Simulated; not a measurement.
# Sr2H2I2, LDA with spin-orbit coupling: a self-consistent calculation at fixed positions

Program: an electronic-structure code (development build), plane waves with its own PAW datasets. The cell is strained, with displaced atoms. It was generated, and needn't be a real material.

## Input

Lengths are in Å, energies in eV and positions fractional. Keys for the starting density, mixing and convergence are left out.

```yaml
crystal:
  lattice:
    - [4.362129, -0.041987, -0.010754]
    - [-0.041987, 4.393717, -0.017973]
    - [-0.020789, -0.034746, 8.506284]
  atoms:
    - { symbol: Sr, position: [0.99749, 0.51974, 0.189768] }
    - { symbol: Sr, position: [0.473326, 0.016227, 0.79421] }
    - { symbol: H, position: [0.056808, 0.028021, 0.966491] }
    - { symbol: H, position: [0.499286, 0.485342, 0.996325] }
    - { symbol: I, position: [0.981959, 0.439471, 0.696787] }
    - { symbol: I, position: [0.504101, 0.952291, 0.282435] }
kpoints:
  mp_grid: { grid: [4, 4, 2], shift: [0.5, 0.0, 0.5] }
magnetization:
  noncollinear: true
  spin_orbit: true
scf:
  occupations: { method: fermi_dirac }
hamiltonian:
  pseudopotentials: { kind: paw_fr }
  xc: lda
basis:
  ecutwfc: 420
```

## Result

- Free energy: -21644.3851 eV per cell, -3607.3975 eV per atom (its zero depends on the PAW datasets)
- Energy extrapolated to zero smearing: -21644.3851 eV per cell
- Valence electrons: 56
- k-points at the start of the run: 16
- Spin: spinor wavefunctions, with every site's spin moment under 0.01 μB

Electrons near each atom are the smooth valence density's integral over a sphere (radii in Å: Sr 1.40, H 0.66, I 1.40). The spheres may overlap, only waves up to 11 Å⁻¹ are summed, and the values aren't ionic charges.

| Atom | Electrons |
|---|---|
| Sr 1 | 8.03 |
| Sr 2 | 8.06 |
| H 3 | 0.59 |
| H 4 | 0.58 |
| I 5 | 15.20 |
| I 6 | 15.20 |

Long-wave Fourier components of the smooth valence density, as its integral over the cell times exp(-iG·r), in electrons:

| h k l | d, Å | Re | Im |
|---|---|---|---|
| 0 0 1 | 8.506 | -0.65 | 0.01 |
| 0 1 0 | 4.393 | 0.37 | -1.11 |
| 1 0 0 | 4.362 | -0.06 | 0.49 |
| 0 0 2 | 4.253 | -30.1 | -3.46 |
| 0 1 -1 | 3.916 | -8.46 | 11.5 |
| 0 1 1 | 3.890 | 10.0 | -10.3 |
| 1 0 -1 | 3.889 | -1.13 | -13.6 |
| 1 0 1 | 3.873 | -0.90 | 11.4 |
| 1 -1 0 | 3.125 | -27.9 | 3.94 |
| 0 1 -2 | 3.068 | 0.71 | -15.9 |
| 1 1 0 | 3.066 | -26.9 | -7.81 |
| 1 0 -2 | 3.053 | 0.66 | 15.1 |
| 0 1 2 | 3.043 | -5.09 | 15.8 |
| 1 0 2 | 3.037 | 3.05 | -16.6 |

This state isn't known to be the ground state.
